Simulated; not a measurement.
# Te7Zn7, r2SCAN: a self-consistent calculation at fixed positions

Program: an electronic-structure code (development build), plane waves with its own PAW datasets. The cell is a slab in vacuum. It was generated, and needn't be a real material.

## Input

Lengths are in Å, energies in eV and positions fractional. Keys for the starting density, mixing and convergence are left out.

```yaml
crystal:
  lattice:
    - [4.286889, 0.0, 0.0]
    - [2.068839, 3.76769, 0.0]
    - [0.0, 0.0, 41.45048444]
  atoms:
    - { symbol: Te, position: [0.263106, 0.281134, 0.24699955] }
    - { symbol: Te, position: [0.555291, 0.741745, 0.34437063] }
    - { symbol: Te, position: [0.918293, 0.129026, 0.4328974] }
    - { symbol: Te, position: [0.219374, 0.453357, 0.52711441] }
    - { symbol: Te, position: [0.509718, 0.917122, 0.61694976] }
    - { symbol: Te, position: [0.886868, 0.364394, 0.70785709] }
    - { symbol: Te, position: [0.131361, 0.784228, 0.79493605] }
    - { symbol: Zn, position: [0.572925, 0.604805, 0.20506395] }
    - { symbol: Zn, position: [0.91239, 0.072869, 0.29532245] }
    - { symbol: Zn, position: [0.19862, 0.403187, 0.38593586] }
    - { symbol: Zn, position: [0.575319, 0.832092, 0.47869595] }
    - { symbol: Zn, position: [0.854778, 0.226372, 0.56393671] }
    - { symbol: Zn, position: [0.123444, 0.728845, 0.6599901] }
    - { symbol: Zn, position: [0.592338, 0.032884, 0.75187569] }
kpoints:
  mp_grid: { grid: [5, 5, 1], shift: [0.5, 0.5, 0.0] }
magnetization:
  spin_polarized: false
scf:
  occupations: { method: gaussian, width: 0.0629 }
  lower_state_search: "off"
hamiltonian:
  pseudopotentials: { kind: paw }
  xc: r2scan
efield:
  axis: 3
  dipole_correction: true
basis:
  ecutwfc: 500
```

## Result

- Free energy: -72241.5293 eV per cell, -5160.1092 eV per atom (its zero depends on the PAW datasets)
- Energy extrapolated to zero smearing: -72241.5175 eV per cell
- Valence electrons: 196
- k-points at the start of the run: 13
- Spin: not polarised

Electrons near each atom are the smooth valence density's integral over a sphere (radii in Å: Te 1.40, Zn 1.40). The spheres may overlap, only waves up to 11 Å⁻¹ are summed, and the values aren't ionic charges.

| Atom | Electrons |
|---|---|
| Te 1 | 13.99 |
| Te 2 | 14.00 |
| Te 3 | 14.00 |
| Te 4 | 14.08 |
| Te 5 | 13.99 |
| Te 6 | 14.00 |
| Te 7 | 13.92 |
| Zn 8 | 10.81 |
| Zn 9 | 10.75 |
| Zn 10 | 10.81 |
| Zn 11 | 10.73 |
| Zn 12 | 10.85 |
| Zn 13 | 10.82 |
| Zn 14 | 10.85 |

Long-wave Fourier components of the smooth valence density, as its integral over the cell times exp(-iG·r), in electrons:

| h k l | d, Å | Re | Im |
|---|---|---|---|
| 0 0 1 | 41.450 | -88.7 | 2.71 |
| 0 0 2 | 20.725 | -37.3 | 1.29 |
| 0 0 3 | 13.817 | 7.47 | -1.75 |
| 0 0 4 | 10.363 | 25.6 | -1.64 |
| 0 0 5 | 8.290 | 12.9 | 1.76 |
| 0 0 6 | 6.908 | -10.1 | -3.92 |
| 0 0 7 | 5.921 | -18.3 | 6.26 |
| 0 0 8 | 5.181 | -1.16 | -0.98 |
| 0 0 9 | 4.606 | 14.5 | 0.01 |
| 0 0 10 | 4.145 | 0.48 | -9.88 |
| 0 0 11 | 3.768 | 9.15 | 11.7 |
| 0 1 0 | 3.768 | 6.17 | -0.61 |
| 1 0 0 | 3.758 | 4.15 | -2.62 |
| 0 1 1 | 3.752 | -18.1 | 18.9 |

This state isn't known to be the ground state.
